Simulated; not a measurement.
# Sr3Zn2As4, PBE +U: a self-consistent calculation at fixed positions

Program: an electronic-structure code (development build), plane waves with its own PAW datasets. The cell is a known structure type with other elements put in, at an estimated volume. It was generated, and needn't be a real material.

## Input

Lengths are in Å, energies in eV and positions fractional. Keys for the starting density, mixing and convergence are left out.

```yaml
crystal:
  lattice:
    - [0.0, 4.37684, 0.0]
    - [8.231636, -2.18842, 0.0]
    - [2.764148, 0.0, -6.465766]
  atoms:
    - { symbol: Sr, position: [0.1437, 0.2874, 0.41856] }
    - { symbol: Sr, position: [0.8563, 0.7126, 0.58144] }
    - { symbol: Sr, position: [0.0, 0.0, 0.0] }
    - { symbol: Zn, position: [0.32838, 0.65676, 0.96341] }
    - { symbol: Zn, position: [0.67162, 0.34324, 0.03659] }
    - { symbol: As, position: [0.20638, 0.41276, 0.83267] }
    - { symbol: As, position: [0.79362, 0.58724, 0.16733] }
    - { symbol: As, position: [0.48895, 0.9779, 0.67972] }
    - { symbol: As, position: [0.51105, 0.0221, 0.32028] }
kpoints:
  mp_grid: { grid: [4, 3, 3], shift: [0.0, 0.5, 0.0] }
magnetization:
  spin_polarized: false
scf:
  occupations: { method: fermi_dirac }
  lower_state_search: "off"
hamiltonian:
  pseudopotentials: { kind: paw }
  xc: pbe
  hubbard:
    projectors: all-electron-ortho-atomic
    sites: [{ species: As, l: p, u_eff: 3.38 }]
basis:
  ecutwfc: 420
```

## Result

- Free energy: -36696.3410 eV per cell, -4077.3712 eV per atom (its zero depends on the PAW datasets)
- Energy extrapolated to zero smearing: -36696.3395 eV per cell
- Valence electrons: 114
- k-points at the start of the run: 19
- Spin: not polarised

Electrons near each atom are the smooth valence density's integral over a sphere (radii in Å: Sr 1.40, Zn 1.40, As 1.40). The spheres may overlap, only waves up to 11 Å⁻¹ are summed, and the values aren't ionic charges.

| Atom | Electrons |
|---|---|
| Sr 1 | 7.97 |
| Sr 2 | 7.97 |
| Sr 3 | 8.04 |
| Zn 4 | 11.27 |
| Zn 5 | 11.27 |
| As 6 | 14.26 |
| As 7 | 14.26 |
| As 8 | 14.22 |
| As 9 | 14.22 |

Eigenvalues of the Hubbard occupation matrices (for one spin):

- As 6 4p: 0.80 0.83 0.85
- As 7 4p: 0.80 0.83 0.85
- As 8 4p: 0.53 0.84 0.90
- As 9 4p: 0.53 0.84 0.90

Long-wave Fourier components of the smooth valence density, as its integral over the cell times exp(-iG·r), in electrons:

| h k l | d, Å | Re | Im |
|---|---|---|---|
| 0 1 0 | 7.569 | -4.04 | 0.00 |
| 0 0 1 | 6.466 | 17.2 | 0.00 |
| 0 1 1 | 6.286 | -26.3 | 0.00 |
| 1 0 0 | 4.205 | -12.5 | 0.00 |
| 1 -1 0 | 4.205 | -12.5 | 0.00 |
| 0 1 -1 | 4.173 | -20.5 | 0.00 |
| 0 2 1 | 4.029 | -13.7 | 0.00 |
| 0 2 0 | 3.784 | 21.0 | 0.00 |
| 1 0 1 | 3.715 | 23.9 | 0.00 |
| 1 -1 -1 | 3.715 | 23.9 | 0.00 |
| 0 1 2 | 3.514 | 5.25 | 0.00 |
| 1 0 -1 | 3.361 | -15.6 | 0.00 |
| 1 -1 1 | 3.361 | -15.6 | 0.00 |
| 1 1 1 | 3.309 | 20.2 | 0.00 |

This state isn't known to be the ground state.
